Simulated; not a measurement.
# Eu2N2Cl2C, PBE: a self-consistent calculation at fixed positions

Program: an electronic-structure code (development build), plane waves with its own PAW datasets. The cell is strained, with displaced atoms. It was generated, and needn't be a real material.

## Input

Lengths are in Å, energies in eV and positions fractional. Keys for the starting density, mixing and convergence are left out.

```yaml
crystal:
  lattice:
    - [0.00762, 4.254071, 0.003722]
    - [4.83276, -2.118371, 0.001777]
    - [1.005554, -0.004481, -7.209755]
  atoms:
    - { symbol: Eu, position: [0.296921, 0.624584, 0.280528] }
    - { symbol: Eu, position: [0.677403, 0.38939, 0.730958] }
    - { symbol: "N", position: [0.105634, 0.226578, 0.555941] }
    - { symbol: "N", position: [0.901511, 0.763138, 0.448828] }
    - { symbol: Cl, position: [0.393309, 0.746336, 0.854383] }
    - { symbol: Cl, position: [0.649161, 0.255757, 0.146169] }
    - { symbol: C, position: [0.989294, 0.976598, 0.493226] }
kpoints:
  mp_grid: { grid: [5, 4, 3], shift: [0.5, 0.5, 0.0] }
magnetization:
  spin_polarized: false
scf:
  occupations: { method: fermi_dirac }
  lower_state_search: "off"
hamiltonian:
  pseudopotentials: { kind: paw }
  xc: pbe
basis:
  ecutwfc: 420
```

## Result

- Free energy: -20706.3679 eV per cell, -2958.0526 eV per atom (its zero depends on the PAW datasets)
- Energy extrapolated to zero smearing: -20705.4630 eV per cell
- Valence electrons: 62
- k-points at the start of the run: 30
- Spin: not polarised

Electrons near each atom are the smooth valence density's integral over a sphere (radii in Å: Eu 1.40, N 1.02, Cl 1.28, C 1.06). The spheres may overlap, only waves up to 11 Å⁻¹ are summed, and the values aren't ionic charges.

| Atom | Electrons |
|---|---|
| Eu 1 | 14.77 |
| Eu 2 | 14.75 |
| N 3 | 5.09 |
| N 4 | 5.58 |
| Cl 5 | 6.24 |
| Cl 6 | 6.24 |
| C 7 | 5.27 |

Long-wave Fourier components of the smooth valence density, as its integral over the cell times exp(-iG·r), in electrons:

| h k l | d, Å | Re | Im |
|---|---|---|---|
| 0 0 1 | 7.210 | -9.54 | 0.16 |
| 0 1 0 | 4.791 | -15.7 | 1.25 |
| 0 1 1 | 4.270 | 10.2 | -1.89 |
| 1 0 0 | 3.893 | -5.80 | 0.21 |
| 1 -1 0 | 3.883 | -6.50 | -0.70 |
| 0 1 -1 | 3.759 | -11.6 | -0.33 |
| 0 0 2 | 3.605 | -14.9 | 1.59 |
| 1 0 1 | 3.506 | -24.5 | -1.10 |
| 1 -1 -1 | 3.503 | -23.2 | -2.79 |
| 1 0 -1 | 3.351 | 2.96 | 3.48 |
| 1 -1 1 | 3.340 | 3.61 | 3.48 |
| 0 1 2 | 3.092 | 1.05 | -0.64 |
| 1 -1 -2 | 2.721 | 18.5 | 1.12 |
| 1 0 2 | 2.720 | 20.1 | -0.36 |

This state isn't known to be the ground state.
